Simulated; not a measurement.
# RbBr, PBE: a self-consistent calculation at fixed positions

Program: an electronic-structure code (development build), plane waves with its own PAW datasets. The cell is a crystal's, with a point defect. It was generated, and needn't be a real material.

## Input

Lengths are in Å, energies in eV and positions fractional. Keys for the starting density, mixing and convergence are left out.

```yaml
crystal:
  lattice:
    - [0.00164, 3.341163, 3.340492]
    - [3.350299, -0.003972, 3.346104]
    - [3.351005, 3.347481, -0.004678]
  atoms:
    - { symbol: Rb, position: [0.013375, 0.935016, 0.990657] }
    - { symbol: Br, position: [0.561356, 0.526334, 0.405207] }
kpoints:
  mp_grid: { grid: [5, 5, 5], shift: [0.5, 0.5, 0.5] }
magnetization:
  spin_polarized: false
scf:
  occupations: { method: fermi_dirac }
  lower_state_search: "off"
hamiltonian:
  pseudopotentials: { kind: paw }
  xc: pbe
basis:
  ecutwfc: 420
```

## Result

- Free energy: -6053.7453 eV per cell, -3026.8726 eV per atom (its zero depends on the PAW datasets)
- Energy extrapolated to zero smearing: -6053.7453 eV per cell
- Valence electrons: 16
- k-points at the start of the run: 63
- Spin: not polarised

Electrons near each atom are the smooth valence density's integral over a sphere (radii in Å: Rb 1.40, Br 1.40). The spheres may overlap, only waves up to 11 Å⁻¹ are summed, and the values aren't ionic charges.

| Atom | Electrons |
|---|---|
| Rb 1 | 7.50 |
| Br 2 | 6.15 |

Long-wave Fourier components of the smooth valence density, as its integral over the cell times exp(-iG·r), in electrons:

| h k l | d, Å | Re | Im |
|---|---|---|---|
| 0 0 1 | 3.870 | 1.93 | -2.06 |
| 0 1 0 | 3.869 | 0.82 | 2.86 |
| 1 1 1 | 3.862 | 0.82 | 1.84 |
| 1 0 0 | 3.860 | 1.50 | 1.13 |
| 0 1 1 | 3.350 | 7.47 | 3.62 |
| 1 0 1 | 3.346 | 8.20 | 0.62 |
| 1 1 0 | 3.346 | 7.51 | -0.35 |
| 0 1 -1 | 2.370 | 3.79 | -0.12 |
| 1 1 2 | 2.368 | 3.81 | 2.15 |
| 1 2 1 | 2.368 | 3.54 | 1.81 |
| 1 0 -1 | 2.367 | 3.65 | -1.71 |
| 1 -1 0 | 2.367 | 4.02 | -1.67 |
| 2 1 1 | 2.362 | 4.14 | 0.30 |
| 0 1 2 | 2.020 | 1.25 | 0.30 |

This state isn't known to be the ground state.
